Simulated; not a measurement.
# Ba2Ti2O6, r2SCAN: a self-consistent calculation at fixed positions

Program: an electronic-structure code (development build), plane waves with its own PAW datasets. The cell matches entry 1559963 of the Crystallography Open Database, at 0.964 times its volume per atom.

## Input

Lengths are in Å, energies in eV and positions fractional. Keys for the starting density, mixing and convergence are left out.

```yaml
crystal:
  lattice:
    - [3.98699736, 3.98699736, 0.0]
    - [3.98699736, -3.98699736, 0.0]
    - [0.0, 0.0, 3.98699736]
  atoms:
    - { symbol: Ba, position: [0.0, 0.0, 0.0] }
    - { symbol: Ba, position: [0.5, 0.5, 0.0] }
    - { symbol: Ti, position: [0.0, 0.5, 0.5] }
    - { symbol: Ti, position: [0.5, 0.0, 0.5] }
    - { symbol: O, position: [0.0, 0.5, 0.0] }
    - { symbol: O, position: [0.5, 0.0, 0.0] }
    - { symbol: O, position: [0.25, 0.75, 0.5] }
    - { symbol: O, position: [0.75, 0.25, 0.5] }
    - { symbol: O, position: [0.25, 0.25, 0.5] }
    - { symbol: O, position: [0.75, 0.75, 0.5] }
kpoints:
  mp_grid: { grid: [3, 3, 5], shift: [0.5, 0.5, 0.0] }
magnetization:
  spin_polarized: false
scf:
  occupations: { method: fermi_dirac }
hamiltonian:
  pseudopotentials: { kind: paw }
  xc: r2scan
basis:
  ecutwfc: 500
```

## Result

- Free energy: -20367.5889 eV per cell, -2036.7589 eV per atom (its zero depends on the PAW datasets)
- Energy extrapolated to zero smearing: -20367.5889 eV per cell
- Valence electrons: 80
- k-points at the start of the run: 9
- Spin: not polarised

Electrons near each atom are the smooth valence density's integral over a sphere (radii in Å: Ba 1.40, Ti 1.40, O 0.95). The spheres may overlap, only waves up to 11 Å⁻¹ are summed, and the values aren't ionic charges.

| Atom | Electrons |
|---|---|
| Ba 1 | 7.44 |
| Ba 2 | 7.44 |
| Ti 3 | 11.69 |
| Ti 4 | 11.69 |
| O 5 | 5.75 |
| O 6 | 5.75 |
| O 7 | 5.75 |
| O 8 | 5.75 |
| O 9 | 5.75 |
| O 10 | 5.75 |

Long-wave Fourier components of the smooth valence density, as its integral over the cell times exp(-iG·r), in electrons:

| h k l | d, Å | Re | Im |
|---|---|---|---|
| 0 0 1 | 3.987 | -17.0 | 0.00 |
| 1 1 0 | 3.987 | -17.0 | 0.00 |
| 1 -1 0 | 3.987 | -17.0 | 0.00 |
| 0 2 0 | 2.819 | 10.9 | 0.00 |
| 1 1 1 | 2.819 | 10.9 | 0.00 |
| 1 1 -1 | 2.819 | 10.9 | 0.00 |
| 1 -1 1 | 2.819 | 10.9 | 0.00 |
| 1 -1 -1 | 2.819 | 10.9 | 0.00 |
| 2 0 0 | 2.819 | 10.9 | 0.00 |
| 0 2 1 | 2.302 | 14.2 | 0.00 |
| 0 2 -1 | 2.302 | 14.2 | 0.00 |
| 2 0 1 | 2.302 | 14.2 | 0.00 |
| 2 0 -1 | 2.302 | 14.2 | 0.00 |
| 0 0 2 | 1.994 | 29.5 | 0.00 |

This state isn't known to be the ground state.
